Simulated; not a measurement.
# Lu2Si2Al, HSE06: a self-consistent calculation at fixed positions

Program: an electronic-structure code (development build), plane waves with its own PAW datasets. The cell matches entry 1526754 of the Crystallography Open Database, at 1.028 times its volume per atom.

## Input

Lengths are in Å, energies in eV and positions fractional. Keys for the starting density, mixing and convergence are left out.

```yaml
crystal:
  lattice:
    - [0.0, 0.0, 4.038028]
    - [4.246944, -2.8572, 2.019014]
    - [4.246944, 2.8572, -2.019014]
  atoms:
    - { symbol: Lu, position: [0.5, 0.71113, 0.71113] }
    - { symbol: Lu, position: [0.5, 0.28887, 0.28887] }
    - { symbol: Si, position: [0.7893, 0.7107, 0.2893] }
    - { symbol: Si, position: [0.2107, 0.2893, 0.7107] }
    - { symbol: Al, position: [0.0, 0.0, 0.0] }
kpoints:
  mp_grid: { grid: [3, 2, 2], shift: [0, 0, 0] }
magnetization:
  spin_polarized: false
scf:
  occupations: { method: fermi_dirac }
hamiltonian:
  pseudopotentials: { kind: paw }
  xc: hse06
basis:
  ecutwfc: 420
```

## Result

The hybrid ran on the mesh above. Its free energy and density were then corrected to a 6×4×4 mesh, by adding the change that a PBE run showed between the two meshes.

- Free energy: -31278.4795 eV per cell, -6255.6959 eV per atom (its zero depends on the PAW datasets)
- Valence electrons: 61
- k-points at the start of the run: 6
- Spin: not polarised

Electrons near each atom are the smooth valence density's integral over a sphere (radii in Å: Lu 1.40, Si 1.40, Al 1.40). The spheres may overlap, only waves up to 11 Å⁻¹ are summed, and the values aren't ionic charges.

| Atom | Electrons |
|---|---|
| Lu 1 | 22.89 |
| Lu 2 | 22.89 |
| Si 3 | 3.51 |
| Si 4 | 3.51 |
| Al 5 | 2.15 |

Long-wave Fourier components of the smooth valence density, as its integral over the cell times exp(-iG·r), in electrons:

| h k l | d, Å | Re | Im |
|---|---|---|---|
| 0 0 1 | 4.741 | -9.78 | 0.00 |
| 0 1 0 | 4.741 | -9.78 | 0.00 |
| 0 1 1 | 4.247 | -30.1 | 0.00 |
| 1 0 -1 | 3.647 | 6.72 | 0.00 |
| 1 1 0 | 3.647 | 6.72 | 0.00 |
| 1 0 0 | 3.298 | -34.8 | 0.00 |
| 1 1 -1 | 3.298 | -34.7 | 0.00 |
| 0 1 -1 | 2.857 | 32.0 | 0.00 |
| 1 0 -2 | 2.605 | 28.2 | 0.00 |
| 1 1 1 | 2.605 | 28.2 | 0.00 |
| 1 2 0 | 2.605 | 28.2 | 0.00 |
| 1 -1 -1 | 2.605 | 28.2 | 0.00 |
| 0 1 2 | 2.537 | 20.4 | 0.00 |
| 0 2 1 | 2.537 | 20.4 | 0.00 |

This state isn't known to be the ground state.
